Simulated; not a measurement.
# Ni2TiGa, PBE: a self-consistent calculation at fixed positions

Program: an electronic-structure code (development build), plane waves with its own PAW datasets. The cell is strained, with displaced atoms. It was generated, and needn't be a real material.

## Input

Lengths are in Å, energies in eV and positions fractional. Keys for the starting density, mixing and convergence are left out.

```yaml
crystal:
  lattice:
    - [0.029929, 2.913798, 2.864627]
    - [2.867444, 0.046558, 2.847999]
    - [2.865935, 2.895661, 0.048067]
  atoms:
    - { symbol: Ni, position: [0.247581, 0.247858, 0.249365] }
    - { symbol: Ni, position: [0.726286, 0.751689, 0.769089] }
    - { symbol: Ti, position: [0.513339, 0.506641, 0.480862] }
    - { symbol: Ga, position: [0.002147, 0.998342, 0.998806] }
kpoints:
  mp_grid: { grid: [6, 6, 6], shift: [0.5, 0.0, 0.0] }
magnetization:
  spin_polarized: false
scf:
  occupations: { method: fermi_dirac }
  lower_state_search: "off"
hamiltonian:
  pseudopotentials: { kind: paw }
  xc: pbe
basis:
  ecutwfc: 420
```

## Result

- Free energy: -17963.9877 eV per cell, -4490.9969 eV per atom (its zero depends on the PAW datasets)
- Energy extrapolated to zero smearing: -17963.9395 eV per cell
- Valence electrons: 61
- k-points at the start of the run: 108
- Spin: not polarised

Electrons near each atom are the smooth valence density's integral over a sphere (radii in Å: Ni 1.38, Ti 1.40, Ga 1.40). The spheres may overlap, only waves up to 11 Å⁻¹ are summed, and the values aren't ionic charges.

| Atom | Electrons |
|---|---|
| Ni 1 | 18.07 |
| Ni 2 | 18.09 |
| Ti 3 | 11.33 |
| Ga 4 | 12.63 |

Long-wave Fourier components of the smooth valence density, as the integral over the cell of the density times exp(-iG·r), in electrons:

| h k l | d, Å | Re | Im |
|---|---|---|---|
| 1 1 1 | 3.345 | 1.50 | 0.08 |
| 1 0 0 | 3.298 | -0.17 | 0.38 |
| 0 1 0 | 3.273 | 2.07 | 0.43 |
| 0 0 1 | 3.270 | 3.54 | -0.98 |
| 1 0 1 | 2.881 | -10.8 | -0.44 |
| 0 1 1 | 2.852 | -10.7 | 2.23 |
| 1 1 0 | 2.832 | -10.7 | -3.13 |
| 2 1 1 | 2.043 | 33.0 | 1.79 |
| 1 1 2 | 2.037 | 33.0 | -0.05 |
| 1 2 1 | 2.020 | 32.9 | 0.45 |
| 1 -1 0 | 2.017 | 32.7 | 1.32 |
| 1 0 -1 | 1.998 | 32.1 | 1.79 |
| 0 1 -1 | 1.997 | 32.4 | 0.50 |
| 2 1 2 | 1.750 | 2.26 | -0.13 |

This state isn't known to be the ground state. Spin polarisation was switched off, and a magnetic state may lie much lower.
